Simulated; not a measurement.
# Sr2Ag2Sn2, r2SCAN: a self-consistent calculation at fixed positions

Program: an electronic-structure code (development build), plane waves with its own PAW datasets. The cell is a known structure type with other elements put in, at an estimated volume, with no exact symmetry. It was generated, and needn't be a real material.

## Input

Lengths are in Å, energies in eV and positions fractional. Keys for the starting density, mixing and convergence are left out.

```yaml
crystal:
  lattice:
    - [4.81224705, -0.0329011, 0.03574204]
    - [-2.43461605, 4.11024054, -0.02602497]
    - [0.06215942, -0.01637497, 8.3631199]
  atoms:
    - { symbol: Sr, position: [0.02209, 0.991679, 0.009531] }
    - { symbol: Sr, position: [0.022479, 0.028091, 0.492074] }
    - { symbol: Ag, position: [0.348623, 0.671554, 0.252293] }
    - { symbol: Ag, position: [0.663742, 0.337696, 0.784128] }
    - { symbol: Sn, position: [0.342245, 0.692092, 0.770117] }
    - { symbol: Sn, position: [0.687698, 0.364407, 0.254653] }
kpoints:
  mp_grid: { grid: [5, 5, 2], shift: [0.0, 0.0, 0.5] }
magnetization:
  spin_polarized: false
scf:
  occupations: { method: fermi_dirac }
  lower_state_search: "off"
hamiltonian:
  pseudopotentials: { kind: paw }
  xc: r2scan
basis:
  ecutwfc: 500
```

## Result

- Free energy: -34398.2775 eV per cell, -5733.0463 eV per atom (its zero depends on the PAW datasets)
- Energy extrapolated to zero smearing: -34398.2035 eV per cell
- Valence electrons: 86
- k-points at the start of the run: 25
- Spin: not polarised

Electrons near each atom are the smooth valence density's integral over a sphere (radii in Å: Sr 1.40, Ag 1.40, Sn 1.40). The spheres may overlap, only waves up to 11 Å⁻¹ are summed, and the values aren't ionic charges.

| Atom | Electrons |
|---|---|
| Sr 1 | 8.05 |
| Sr 2 | 8.00 |
| Ag 3 | 18.16 |
| Ag 4 | 18.15 |
| Sn 5 | 12.34 |
| Sn 6 | 12.38 |

Long-wave Fourier components of the smooth valence density, as its integral over the cell times exp(-iG·r), in electrons:

| h k l | d, Å | Re | Im |
|---|---|---|---|
| 0 0 1 | 8.362 | 4.82 | -1.48 |
| 0 0 2 | 4.181 | -36.9 | 9.86 |
| 1 -1 0 | 4.173 | -11.9 | -1.76 |
| 1 0 0 | 4.123 | -13.8 | -0.19 |
| 0 1 0 | 4.093 | -13.1 | 1.52 |
| 1 -1 1 | 3.756 | 7.05 | -5.05 |
| 1 0 1 | 3.714 | -8.98 | 0.46 |
| 1 -1 -1 | 3.712 | -11.0 | -0.92 |
| 1 0 -1 | 3.683 | 5.00 | 2.59 |
| 0 1 -1 | 3.682 | -10.1 | -1.92 |
| 0 1 1 | 3.671 | 6.83 | 1.60 |
| 1 -1 2 | 2.976 | 30.9 | -4.96 |
| 1 0 2 | 2.952 | 26.4 | -5.97 |
| 1 -1 -2 | 2.932 | 24.6 | 3.11 |

This state isn't known to be the ground state.
